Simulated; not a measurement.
# SbO2Tm2, PBE +U: a self-consistent calculation at fixed positions

Program: an electronic-structure code (development build), plane waves with its own PAW datasets. The cell is a known structure type with other elements put in, at an estimated volume. It was generated, and needn't be a real material.

## Input

Lengths are in Å, energies in eV and positions fractional. Keys for the starting density, mixing and convergence are left out.

```yaml
crystal:
  lattice:
    - [0.0, 3.81854005, 0.0]
    - [3.81854005, 0.0, 0.0]
    - [1.90926953, 1.90926953, -6.51826304]
  atoms:
    - { symbol: Sb, position: [0.0, 0.0, 0.0] }
    - { symbol: O, position: [0.25, 0.75, 0.5] }
    - { symbol: O, position: [0.75, 0.25, 0.5] }
    - { symbol: Tm, position: [0.344, 0.344, 0.312] }
    - { symbol: Tm, position: [0.656, 0.656, 0.688] }
kpoints:
  mp_grid: { grid: [5, 5, 3], shift: [0.5, 0.5, 0.5] }
magnetization:
  spin_polarized: true
scf:
  occupations: { method: fermi_dirac }
hamiltonian:
  pseudopotentials: { kind: paw }
  xc: pbe
  hubbard: { projectors: atomic, sites: [{ species: Tm, l: f, u_eff: 2.76 }] }
basis:
  ecutwfc: 420
```

## Result

- Free energy: -33448.2626 eV per cell, -6689.6525 eV per atom (its zero depends on the PAW datasets)
- Energy extrapolated to zero smearing: -33448.2054 eV per cell
- Valence electrons: 73
- k-points at the start of the run: 38 (the crystal's symmetry wasn't imposed)
- Spin: collinear
- Total spin moment of the cell: about 3.7 μB

Electrons near each atom are the smooth valence density's integral over a sphere (radii in Å: Sb 1.40, O 0.95, Tm 1.40). The spheres may overlap, only waves up to 11 Å⁻¹ are summed, and the values aren't ionic charges. The spin moments are the program's own, from other spheres that don't overlap.

| Atom | Electrons | Spin moment, μB |
|---|---|---|
| Sb 1 | 13.09 | -0.01 |
| O 2 | 5.70 | 0.03 |
| O 3 | 5.70 | 0.04 |
| Tm 4 | 20.89 | 1.79 |
| Tm 5 | 20.89 | 1.79 |

Long-wave Fourier components of the smooth valence density, as its integral over the cell times exp(-iG·r), in electrons:

| h k l | d, Å | Re | Im |
|---|---|---|---|
| 0 0 1 | 6.518 | -14.1 | 0.00 |
| 0 1 0 | 3.665 | -8.92 | 0.00 |
| 1 0 0 | 3.665 | -8.92 | 0.00 |
| 0 1 1 | 3.665 | -8.92 | 0.00 |
| 1 0 1 | 3.665 | -8.92 | 0.00 |
| 0 0 2 | 3.259 | -4.33 | 0.00 |
| 0 1 -1 | 2.868 | 38.4 | 0.00 |
| 1 0 -1 | 2.868 | 38.4 | 0.00 |
| 0 1 2 | 2.868 | 38.4 | 0.01 |
| 1 0 2 | 2.868 | 38.4 | -0.01 |
| 1 -1 0 | 2.700 | 29.0 | -0.01 |
| 1 1 1 | 2.700 | 29.0 | 0.00 |
| 1 1 0 | 2.495 | 4.81 | 0.00 |
| 1 -1 1 | 2.495 | 4.81 | 0.00 |

This state isn't known to be the ground state. An open f shell has many self-consistent states, and a run often ends in a higher one.
